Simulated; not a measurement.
# Na4Mg2Pb2, a composed functional: a self-consistent calculation at fixed positions

Program: an electronic-structure code (development build), plane waves with its own PAW datasets. The cell is strained, with displaced atoms. It was generated, and needn't be a real material.

## Input

Lengths are in Å, energies in eV and positions fractional. Keys for the starting density, mixing and convergence are left out.

```yaml
crystal:
  lattice:
    - [5.133327, 0.005967, -0.063464]
    - [-2.561496, 4.441049, 0.015536]
    - [-0.126319, -0.037224, 10.115518]
  atoms:
    - { symbol: Na, position: [0.310271, 0.678984, 0.589192] }
    - { symbol: Na, position: [0.638321, 0.318265, 0.057725] }
    - { symbol: Na, position: [0.354418, 0.673652, 0.914455] }
    - { symbol: Na, position: [0.702658, 0.368728, 0.424892] }
    - { symbol: Mg, position: [0.978068, 0.993869, 0.254829] }
    - { symbol: Mg, position: [0.010763, 0.98932, 0.745537] }
    - { symbol: Pb, position: [0.296781, 0.634917, 0.239863] }
    - { symbol: Pb, position: [0.692294, 0.331611, 0.737885] }
kpoints:
  mp_grid: { grid: [4, 4, 2], shift: [0.0, 0.0, 0.0] }
magnetization:
  spin_polarized: false
scf:
  occupations: { method: methfessel_paxton, width: 0.2446 }
  lower_state_search: "off"
hamiltonian:
  pseudopotentials: { kind: paw }
  xc: { exchange: r2scan, correlation: pbesol }
basis:
  ecutwfc: 500
```

## Result

- Free energy: -33691.0080 eV per cell, -4211.3760 eV per atom (its zero depends on the PAW datasets)
- Energy extrapolated to zero smearing: -33691.0079 eV per cell
- Valence electrons: 84
- k-points at the start of the run: 20
- Spin: not polarised

Electrons near each atom are the smooth valence density's integral over a sphere (radii in Å: Na 1.40, Mg 1.40, Pb 1.40). The spheres may overlap, only waves up to 11 Å⁻¹ are summed, and the values aren't ionic charges.

| Atom | Electrons |
|---|---|
| Na 1 | 8.24 |
| Na 2 | 8.22 |
| Na 3 | 8.23 |
| Na 4 | 8.24 |
| Mg 5 | 8.78 |
| Mg 6 | 8.79 |
| Pb 7 | 12.15 |
| Pb 8 | 12.19 |

Long-wave Fourier components of the smooth valence density, as its integral over the cell times exp(-iG·r), in electrons:

| h k l | d, Å | Re | Im |
|---|---|---|---|
| 0 0 1 | 10.113 | -0.24 | 1.98 |
| 0 0 2 | 5.056 | -21.6 | -2.09 |
| 1 0 0 | 4.449 | -5.01 | 0.34 |
| 0 1 0 | 4.444 | -10.8 | 0.66 |
| 1 -1 0 | 4.440 | -11.3 | -0.40 |
| 1 0 -1 | 4.110 | 0.84 | 0.11 |
| 1 -1 -1 | 4.093 | -4.69 | 4.35 |
| 0 1 -1 | 4.079 | -3.21 | -1.96 |
| 0 1 1 | 4.058 | 4.87 | 1.24 |
| 1 -1 1 | 4.039 | 7.81 | -0.91 |
| 1 0 1 | 4.035 | -9.53 | -3.20 |
| 1 0 -2 | 3.382 | -14.3 | 1.42 |
| 0 0 3 | 3.371 | 4.23 | 0.86 |
| 1 -1 -2 | 3.366 | -12.3 | -5.65 |

This state isn't known to be the ground state.
